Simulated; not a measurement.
# As2Li2O6, r2SCAN: a self-consistent calculation at fixed positions

Program: an electronic-structure code (development build), plane waves with its own PAW datasets. The cell is a slab in vacuum. It was generated, and needn't be a real material.

## Input

Lengths are in Å, energies in eV and positions fractional. Keys for the starting density, mixing and convergence are left out.

```yaml
crystal:
  lattice:
    - [4.857255, 0.0, 0.0]
    - [-2.417338, -4.960606, 0.0]
    - [0.0, 0.0, 20.42627888]
  atoms:
    - { symbol: As, position: [0.548807, 0.881591, 0.51020479] }
    - { symbol: As, position: [0.996338, 0.781703, 0.57680423] }
    - { symbol: Li, position: [0.281103, 0.327436, 0.47629739] }
    - { symbol: Li, position: [0.882137, 0.57107, 0.41613062] }
    - { symbol: O, position: [0.596737, 0.600389, 0.55006837] }
    - { symbol: O, position: [0.133044, 0.658598, 0.50403127] }
    - { symbol: O, position: [0.604953, 0.753358, 0.43256507] }
    - { symbol: O, position: [0.961067, 0.06423, 0.53564824] }
    - { symbol: O, position: [0.425827, 0.008371, 0.58386939] }
    - { symbol: O, position: [0.557671, 0.145631, 0.45626965] }
kpoints:
  mp_grid: { grid: [4, 4, 1], shift: [0.0, 0.5, 0.0] }
magnetization:
  spin_polarized: false
scf:
  occupations: { method: fermi_dirac }
  lower_state_search: "off"
hamiltonian:
  pseudopotentials: { kind: paw }
  xc: r2scan
efield:
  axis: 3
  dipole_correction: true
basis:
  ecutwfc: 500
```

## Result

- Free energy: -13546.2934 eV per cell, -1354.6293 eV per atom (its zero depends on the PAW datasets)
- Energy extrapolated to zero smearing: -13546.2080 eV per cell
- Valence electrons: 72
- k-points at the start of the run: 8
- Spin: not polarised

Electrons near each atom are the smooth valence density's integral over a sphere (radii in Å: As 1.40, Li 1.40, O 0.95). The spheres may overlap, only waves up to 11 Å⁻¹ are summed, and the values aren't ionic charges.

| Atom | Electrons |
|---|---|
| As 1 | 16.12 |
| As 2 | 15.01 |
| Li 3 | 2.95 |
| Li 4 | 2.65 |
| O 5 | 5.74 |
| O 6 | 5.78 |
| O 7 | 5.62 |
| O 8 | 5.77 |
| O 9 | 5.66 |
| O 10 | 5.61 |

Long-wave Fourier components of the smooth valence density, as the integral over the cell of the density times exp(-iG·r), in electrons:

| h k l | d, Å | Re | Im |
|---|---|---|---|
| 0 0 1 | 20.426 | -67.2 | 8.21 |
| 0 0 2 | 10.213 | 54.2 | -14.3 |
| 0 0 3 | 6.809 | -36.3 | 16.9 |
| 0 0 4 | 5.107 | 18.0 | -15.8 |
| 0 1 0 | 4.961 | 15.1 | 25.9 |
| 0 1 1 | 4.821 | -19.4 | -19.6 |
| 0 1 -1 | 4.821 | -8.86 | -28.0 |
| 0 1 2 | 4.462 | 20.9 | 10.9 |
| 0 1 -2 | 4.462 | 2.13 | 25.3 |
| 1 0 0 | 4.366 | -8.01 | 6.29 |
| 1 -1 0 | 4.359 | -3.58 | -1.31 |
| 1 0 1 | 4.270 | 10.1 | -1.19 |
| 1 0 -1 | 4.270 | 6.12 | -10.5 |
| 1 -1 1 | 4.263 | 8.96 | 0.71 |

This state isn't known to be the ground state.
